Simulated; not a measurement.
# BiRb2NaF6, PBE: a self-consistent calculation at fixed positions

Program: an electronic-structure code (development build), plane waves with its own PAW datasets. The cell is strained, with displaced atoms. It was generated, and needn't be a real material.

## Input

Lengths are in Å, energies in eV and positions fractional. Keys for the starting density, mixing and convergence are left out.

```yaml
crystal:
  lattice:
    - [-0.001066, 4.397333, 4.45662]
    - [4.586829, -0.077449, 4.533004]
    - [4.444284, 4.331172, 0.065096]
  atoms:
    - { symbol: Bi, position: [0.980134, 0.030642, 0.962946] }
    - { symbol: Rb, position: [0.281146, 0.230243, 0.231686] }
    - { symbol: Rb, position: [0.741613, 0.749452, 0.763571] }
    - { symbol: Na, position: [0.476493, 0.514137, 0.482483] }
    - { symbol: F, position: [0.793564, 0.222386, 0.239215] }
    - { symbol: F, position: [0.255412, 0.757467, 0.205716] }
    - { symbol: F, position: [0.190568, 0.763831, 0.798487] }
    - { symbol: F, position: [0.746242, 0.247166, 0.776375] }
    - { symbol: F, position: [0.259055, 0.229334, 0.779759] }
    - { symbol: F, position: [0.787659, 0.736372, 0.210625] }
kpoints:
  mp_grid: { grid: [4, 4, 4], shift: [0.0, 0.0, 0.5] }
magnetization:
  spin_polarized: false
scf:
  occupations: { method: fermi_dirac }
  lower_state_search: "off"
hamiltonian:
  pseudopotentials: { kind: paw }
  xc: pbe
basis:
  ecutwfc: 420
```

## Result

- Free energy: -25274.9263 eV per cell, -2527.4926 eV per atom (its zero depends on the PAW datasets)
- Energy extrapolated to zero smearing: -25274.9263 eV per cell
- Valence electrons: 84
- k-points at the start of the run: 32
- Spin: not polarised

Electrons near each atom are the smooth valence density's integral over a sphere (radii in Å: Bi 1.40, Rb 1.40, Na 1.40, F 0.96). The spheres may overlap, only waves up to 11 Å⁻¹ are summed, and the values aren't ionic charges.

| Atom | Electrons |
|---|---|
| Bi 1 | 13.35 |
| Rb 2 | 7.45 |
| Rb 3 | 7.46 |
| Na 4 | 8.36 |
| F 5 | 6.72 |
| F 6 | 6.71 |
| F 7 | 6.77 |
| F 8 | 6.84 |
| F 9 | 6.72 |
| F 10 | 6.71 |

Long-wave Fourier components of the smooth valence density, as its integral over the cell times exp(-iG·r), in electrons:

| h k l | d, Å | Re | Im |
|---|---|---|---|
| 0 1 0 | 5.262 | 6.73 | -1.28 |
| 1 0 0 | 5.146 | 6.97 | 0.36 |
| 1 1 1 | 5.142 | 3.69 | 0.48 |
| 0 0 1 | 5.045 | 12.7 | 1.57 |
| 0 1 1 | 4.513 | 19.3 | 2.83 |
| 1 1 0 | 4.461 | 18.7 | 1.22 |
| 1 0 1 | 4.401 | 18.0 | 3.26 |
| 1 2 1 | 3.224 | 12.9 | -0.15 |
| 1 -1 0 | 3.203 | 12.7 | -0.04 |
| 0 1 -1 | 3.136 | 12.2 | -2.55 |
| 2 1 1 | 3.130 | 11.3 | 5.54 |
| 1 0 -1 | 3.124 | 14.0 | -1.80 |
| 1 1 2 | 3.101 | 12.0 | 6.02 |
| 0 2 1 | 2.761 | -8.87 | -1.24 |

This state isn't known to be the ground state.
